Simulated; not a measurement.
# PdF5Cu, r2SCAN +U: a self-consistent calculation at fixed positions

Program: an electronic-structure code (development build), plane waves with its own PAW datasets. The cell is a known structure type with other elements put in, at an estimated volume. It was generated, and needn't be a real material.

## Input

Lengths are in Å, energies in eV and positions fractional. Keys for the starting density, mixing and convergence are left out.

```yaml
crystal:
  lattice:
    - [5.37215112, 0.0, 0.0]
    - [0.03119855, 4.83154043, 0.0]
    - [-0.54847178, -1.08419286, 3.38587261]
  atoms:
    - { symbol: Pd, position: [0.0, 0.0, 0.0] }
    - { symbol: F, position: [0.1389, 0.2717, 0.8031] }
    - { symbol: F, position: [0.8611, 0.7283, 0.1969] }
    - { symbol: F, position: [0.5, 0.5, 0.5] }
    - { symbol: F, position: [0.686, 0.1416, 0.8871] }
    - { symbol: F, position: [0.314, 0.8584, 0.1129] }
    - { symbol: Cu, position: [0.5, 0.5, 0.0] }
kpoints:
  mp_grid: { grid: [4, 4, 5], shift: [0.0, 0.0, 0.5] }
magnetization:
  spin_polarized: true
scf:
  occupations: { method: gaussian, width: 0.2306 }
hamiltonian:
  pseudopotentials: { kind: paw }
  xc: r2scan
  hubbard:
    projectors: all-electron-ortho-atomic
    sites: [{ species: Cu, l: d, u_eff: 2.78 }]
basis:
  ecutwfc: 500
```

## Result

- Free energy: -17661.1247 eV per cell, -2523.0178 eV per atom (its zero depends on the PAW datasets)
- Energy extrapolated to zero smearing: -17661.0968 eV per cell
- Valence electrons: 72
- k-points at the start of the run: 42
- Spin: collinear
- Total spin moment of the cell: about 2.0 μB

Electrons near each atom are the smooth valence density's integral over a sphere (radii in Å: Pd 1.40, F 0.96, Cu 1.40). The spheres may overlap, only waves up to 11 Å⁻¹ are summed, and the values aren't ionic charges. The spin moments are the program's own, from other spheres that don't overlap.

| Atom | Electrons | Spin moment, μB |
|---|---|---|
| Pd 1 | 17.96 | 0.51 |
| F 2 | 6.74 | 0.08 |
| F 3 | 6.74 | 0.08 |
| F 4 | 6.83 | 0.08 |
| F 5 | 6.78 | 0.06 |
| F 6 | 6.78 | 0.06 |
| Cu 7 | 19.25 | 0.86 |

Eigenvalues of the Hubbard occupation matrices (spin up; spin down):

- Cu 7 3d: 0.98 0.99 0.99 0.99 0.99; 0.20 0.93 0.99 0.99 0.99

Long-wave Fourier components of the smooth valence density, as its integral over the cell times exp(-iG·r), in electrons:

| h k l | d, Å | Re | Im |
|---|---|---|---|
| 1 0 0 | 5.305 | -5.14 | 0.00 |
| 0 1 0 | 4.601 | -2.14 | 0.00 |
| 1 -1 0 | 3.551 | 30.4 | 0.00 |
| 1 1 0 | 3.406 | 28.9 | 0.00 |
| 0 0 1 | 3.386 | 34.1 | 0.00 |
| 0 1 -1 | 3.239 | -8.48 | 0.00 |
| 1 0 -1 | 3.083 | 0.39 | 0.00 |
| 1 1 -1 | 2.927 | 21.5 | 0.00 |
| 1 0 1 | 2.669 | 2.33 | 0.00 |
| 2 0 0 | 2.652 | 20.1 | 0.00 |
| 1 -1 1 | 2.626 | 4.63 | 0.00 |
| 0 1 1 | 2.400 | 18.8 | 0.00 |
| 2 -1 0 | 2.341 | 2.17 | 0.00 |
| 1 -1 -1 | 2.306 | 20.2 | 0.00 |

This state isn't known to be the ground state.
